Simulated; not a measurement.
# C2CuRb, PBE: a self-consistent calculation at fixed positions

Program: an electronic-structure code (development build), plane waves with its own PAW datasets. The cell is strained, with displaced atoms. It was generated, and needn't be a real material.

## Input

Lengths are in Å, energies in eV and positions fractional. Keys for the starting density, mixing and convergence are left out.

```yaml
crystal:
  lattice:
    - [4.321898, 0.002692, -0.004769]
    - [0.002692, 4.330559, 0.016815]
    - [-0.005258, 0.018537, 4.77057]
  atoms:
    - { symbol: C, position: [0.024327, 0.034539, 0.368773] }
    - { symbol: C, position: [0.002158, 0.007373, 0.612702] }
    - { symbol: Cu, position: [0.005138, 0.986417, 0.993936] }
    - { symbol: Rb, position: [0.46381, 0.475602, 0.524228] }
kpoints:
  mp_grid: { grid: [4, 4, 4], shift: [0.0, 0.5, 0.0] }
magnetization:
  spin_polarized: false
scf:
  occupations: { method: fermi_dirac, width: 0.0226 }
  lower_state_search: "off"
hamiltonian:
  pseudopotentials: { kind: paw }
  xc: pbe
basis:
  ecutwfc: 420
```

## Result

- Free energy: -10392.6851 eV per cell, -2598.1713 eV per atom (its zero depends on the PAW datasets)
- Energy extrapolated to zero smearing: -10392.6851 eV per cell
- Valence electrons: 36
- k-points at the start of the run: 32
- Spin: not polarised

Electrons near each atom are the smooth valence density's integral over a sphere (radii in Å: C 1.06, Cu 1.40, Rb 1.40). The spheres may overlap, only waves up to 11 Å⁻¹ are summed, and the values aren't ionic charges.

| Atom | Electrons |
|---|---|
| C 1 | 4.60 |
| C 2 | 4.59 |
| Cu 3 | 19.10 |
| Rb 4 | 7.49 |

Long-wave Fourier components of the smooth valence density, as its integral over the cell times exp(-iG·r), in electrons:

| h k l | d, Å | Re | Im |
|---|---|---|---|
| 0 0 1 | 4.771 | 5.77 | 1.33 |
| 0 1 0 | 4.330 | 16.9 | -0.34 |
| 1 0 0 | 4.322 | 17.1 | -2.40 |
| 0 1 1 | 3.219 | 15.5 | 2.10 |
| 1 0 -1 | 3.206 | 15.8 | 1.10 |
| 1 0 1 | 3.199 | 15.6 | 0.50 |
| 0 1 -1 | 3.194 | 16.0 | 2.67 |
| 1 1 0 | 3.061 | 23.3 | 1.30 |
| 1 -1 0 | 3.057 | 23.7 | -1.17 |
| 1 -1 -1 | 2.582 | 7.16 | -2.81 |
| 1 1 1 | 2.581 | 6.95 | 0.98 |
| 1 1 -1 | 2.572 | 8.29 | -0.87 |
| 1 -1 1 | 2.566 | 7.32 | -1.08 |
| 0 0 2 | 2.385 | 15.7 | 0.13 |

This state isn't known to be the ground state.
